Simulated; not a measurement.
# Bi3Y3Al3, HSE06: a self-consistent calculation at fixed positions

Program: an electronic-structure code (development build), plane waves with its own PAW datasets. The cell is a known structure type with other elements put in, at an estimated volume. It was generated, and needn't be a real material.

## Input

Lengths are in Å, energies in eV and positions fractional. Keys for the starting density, mixing and convergence are left out.

```yaml
crystal:
  lattice:
    - [3.835604, 6.64346, 0.0]
    - [-3.835604, 6.64346, 0.0]
    - [0.0, 0.0, 4.700339]
  atoms:
    - { symbol: Bi, position: [0.3333, 0.3334, 0.5] }
    - { symbol: Bi, position: [0.6667, 0.6666, 0.5] }
    - { symbol: "Y", position: [0.5712, 0.4288, 0.0] }
    - { symbol: "Y", position: [0.4288, 0.0, 0.0] }
    - { symbol: "Y", position: [0.0, 0.5712, 0.0] }
    - { symbol: Bi, position: [0.0, 0.0, 0.0] }
    - { symbol: Al, position: [0.2442, 0.7558, 0.5] }
    - { symbol: Al, position: [0.7558, 0.0, 0.5] }
    - { symbol: Al, position: [0.0, 0.2442, 0.5] }
kpoints:
  mp_grid: { grid: [2, 2, 2], shift: [0, 0, 0] }
magnetization:
  spin_polarized: false
scf:
  occupations: { method: gaussian, width: 0.2179 }
hamiltonian:
  pseudopotentials: { kind: paw }
  xc: hse06
basis:
  ecutwfc: 420
```

## Result

The hybrid ran on the mesh above. Its free energy and density were then corrected to a 3×3×4 mesh, by adding the change that a PBE run showed between the two meshes.

- Free energy: -50370.1339 eV per cell, -5596.6815 eV per atom (its zero depends on the PAW datasets)
- Valence electrons: 87
- k-points at the start of the run: 6
- Spin: not polarised

Electrons near each atom are the smooth valence density's integral over a sphere (radii in Å: Bi 1.40, Y 1.40, Al 1.40). The spheres may overlap, only waves up to 11 Å⁻¹ are summed, and the values aren't ionic charges.

| Atom | Electrons |
|---|---|
| Bi 1 | 13.01 |
| Bi 2 | 13.01 |
| Y 3 | 8.76 |
| Y 4 | 8.76 |
| Y 5 | 8.76 |
| Bi 6 | 12.92 |
| Al 7 | 1.87 |
| Al 8 | 1.87 |
| Al 9 | 1.87 |

Long-wave Fourier components of the smooth valence density, as its integral over the cell times exp(-iG·r), in electrons:

| h k l | d, Å | Re | Im |
|---|---|---|---|
| 0 1 0 | 6.644 | -4.99 | 0.00 |
| 1 0 0 | 6.644 | -4.97 | 0.00 |
| 1 1 0 | 6.644 | -4.97 | 0.00 |
| 0 0 1 | 4.700 | 7.11 | 0.00 |
| 0 1 1 | 3.837 | 13.4 | 0.00 |
| 0 1 -1 | 3.837 | 13.4 | 0.00 |
| 1 0 1 | 3.837 | 13.4 | 0.00 |
| 1 0 -1 | 3.837 | 13.4 | 0.00 |
| 1 1 1 | 3.837 | 13.4 | 0.00 |
| 1 1 -1 | 3.837 | 13.4 | 0.00 |
| 1 2 0 | 3.836 | 20.9 | -8.76 |
| 1 -1 0 | 3.836 | 20.9 | -8.76 |
| 2 1 0 | 3.836 | 20.9 | 8.76 |
| 0 2 0 | 3.322 | 12.2 | 0.00 |

This state isn't known to be the ground state.
